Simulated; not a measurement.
# Mn2N2Ca2, PBE0: a self-consistent calculation at fixed positions

Program: an electronic-structure code (development build), plane waves with its own PAW datasets. The cell is a known structure type with other elements put in, at an estimated volume. It was generated, and needn't be a real material.

## Input

Lengths are in Å, energies in eV and positions fractional. Keys for the starting density, mixing and convergence are left out.

```yaml
crystal:
  lattice:
    - [3.846393, 0.0, 0.0]
    - [0.0, 3.346437, 0.0]
    - [0.0, 0.0, 8.131066]
  atoms:
    - { symbol: Mn, position: [0.0, 0.5, 0.095], spin: 4.5 }
    - { symbol: Mn, position: [0.5, 0.0, 0.905], spin: -4.5 }
    - { symbol: "N", position: [0.0, 0.0, 0.965] }
    - { symbol: "N", position: [0.5, 0.5, 0.035] }
    - { symbol: Ca, position: [0.0, 0.0, 0.35] }
    - { symbol: Ca, position: [0.5, 0.5, 0.65] }
kpoints:
  mp_grid: { grid: [5, 5, 3], shift: [0, 0, 0] }
magnetization:
  spin_polarized: true
scf:
  occupations: { method: fermi_dirac }
hamiltonian:
  pseudopotentials: { kind: paw }
  xc: pbe0
basis:
  ecutwfc: 420
```

## Result

- Free energy: -12196.6074 eV per cell, -2032.7679 eV per atom (its zero depends on the PAW datasets)
- Energy extrapolated to zero smearing: -12196.5970 eV per cell
- Valence electrons: 60
- k-points at the start of the run: 18
- Spin: collinear
- Total spin moment of the cell: about -0.1 μB

Electrons near each atom are the smooth valence density's integral over a sphere (radii in Å: Mn 1.40, N 1.02, Ca 1.40). The spheres may overlap, only waves up to 11 Å⁻¹ are summed, and the values aren't ionic charges. The spin moments are the program's own, from other spheres that don't overlap.

| Atom | Electrons | Spin moment, μB |
|---|---|---|
| Mn 1 | 15.07 | 3.17 |
| Mn 2 | 15.07 | -3.17 |
| N 3 | 4.95 | 0.03 |
| N 4 | 4.95 | -0.03 |
| Ca 5 | 8.54 | -0.01 |
| Ca 6 | 8.54 | -0.01 |

Long-wave Fourier components of the smooth valence density, as its integral over the cell times exp(-iG·r), in electrons:

| h k l | d, Å | Re | Im |
|---|---|---|---|
| 0 0 1 | 8.131 | 22.1 | 0.00 |
| 0 0 2 | 4.066 | 12.1 | 0.00 |
| 1 0 1 | 3.477 | -0.01 | -21.0 |
| 1 0 -1 | 3.477 | -0.01 | 21.0 |
| 0 1 1 | 3.095 | 0.00 | 4.37 |
| 0 1 -1 | 3.095 | 0.00 | -4.37 |
| 1 0 2 | 2.794 | 0.01 | -5.56 |
| 1 0 -2 | 2.794 | 0.01 | 5.56 |
| 0 0 3 | 2.710 | 10.4 | 0.00 |
| 0 1 2 | 2.584 | -0.01 | 29.0 |
| 0 1 -2 | 2.584 | -0.01 | -29.0 |
| 1 1 0 | 2.525 | -2.95 | 0.00 |
| 1 -1 0 | 2.525 | -2.95 | 0.00 |
| 1 1 1 | 2.411 | -14.7 | -0.01 |

This state isn't known to be the ground state.
